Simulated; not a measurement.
# Pb2F2Br2Te, PBE: a self-consistent calculation at fixed positions

Program: an electronic-structure code (development build), plane waves with its own PAW datasets. The cell is a crystal's, with a point defect. It was generated, and needn't be a real material.

## Input

Lengths are in Å, energies in eV and positions fractional. Keys for the starting density, mixing and convergence are left out.

```yaml
crystal:
  lattice:
    - [4.482882, 0.115854, -0.080854]
    - [0.115854, 4.447268, 0.091051]
    - [-0.146815, 0.165329, 8.244466]
  atoms:
    - { symbol: Pb, position: [0.963839, 0.511996, 0.216284] }
    - { symbol: Pb, position: [0.532325, 0.988497, 0.785777] }
    - { symbol: F, position: [0.935787, 0.035124, 0.943292] }
    - { symbol: F, position: [0.551756, 0.516029, 0.976425] }
    - { symbol: Br, position: [0.997573, 0.501566, 0.646905] }
    - { symbol: Br, position: [0.512648, 0.011332, 0.342145] }
    - { symbol: Te, position: [0.471576, 0.420933, 0.562078] }
kpoints:
  mp_grid: { grid: [4, 4, 3], shift: [0.0, 0.5, 0.0] }
magnetization:
  spin_polarized: false
scf:
  occupations: { method: fermi_dirac }
  lower_state_search: "off"
hamiltonian:
  pseudopotentials: { kind: paw }
  xc: pbe
basis:
  ecutwfc: 420
```

## Result

- Free energy: -37972.5142 eV per cell, -5424.6449 eV per atom (its zero depends on the PAW datasets)
- Energy extrapolated to zero smearing: -37972.4894 eV per cell
- Valence electrons: 72
- k-points at the start of the run: 24
- Spin: not polarised

Electrons near each atom are the smooth valence density's integral over a sphere (radii in Å: Pb 1.40, F 0.96, Br 1.40, Te 1.40). The spheres may overlap, only waves up to 11 Å⁻¹ are summed, and the values aren't ionic charges.

| Atom | Electrons |
|---|---|
| Pb 1 | 11.70 |
| Pb 2 | 12.02 |
| F 3 | 6.65 |
| F 4 | 6.62 |
| Br 5 | 6.47 |
| Br 6 | 6.14 |
| Te 7 | 14.61 |

Long-wave Fourier components of the smooth valence density, as its integral over the cell times exp(-iG·r), in electrons:

| h k l | d, Å | Re | Im |
|---|---|---|---|
| 0 0 1 | 8.235 | -1.99 | 8.73 |
| 1 0 0 | 4.476 | -12.6 | 7.07 |
| 0 1 0 | 4.440 | -10.7 | -5.30 |
| 0 0 2 | 4.117 | -1.25 | -2.19 |
| 1 0 -1 | 3.996 | 9.59 | 21.0 |
| 0 1 1 | 3.978 | 11.4 | 13.6 |
| 1 0 1 | 3.872 | 9.62 | -7.36 |
| 0 1 -1 | 3.841 | 6.91 | -3.94 |
| 1 1 0 | 3.239 | -3.61 | 5.19 |
| 1 0 -2 | 3.088 | -4.23 | 2.41 |
| 0 1 2 | 3.084 | -10.0 | 15.3 |
| 1 -1 0 | 3.072 | -1.43 | -1.19 |
| 1 1 1 | 3.018 | -0.42 | -1.56 |
| 1 1 -1 | 3.011 | 7.24 | -12.6 |

This state isn't known to be the ground state.
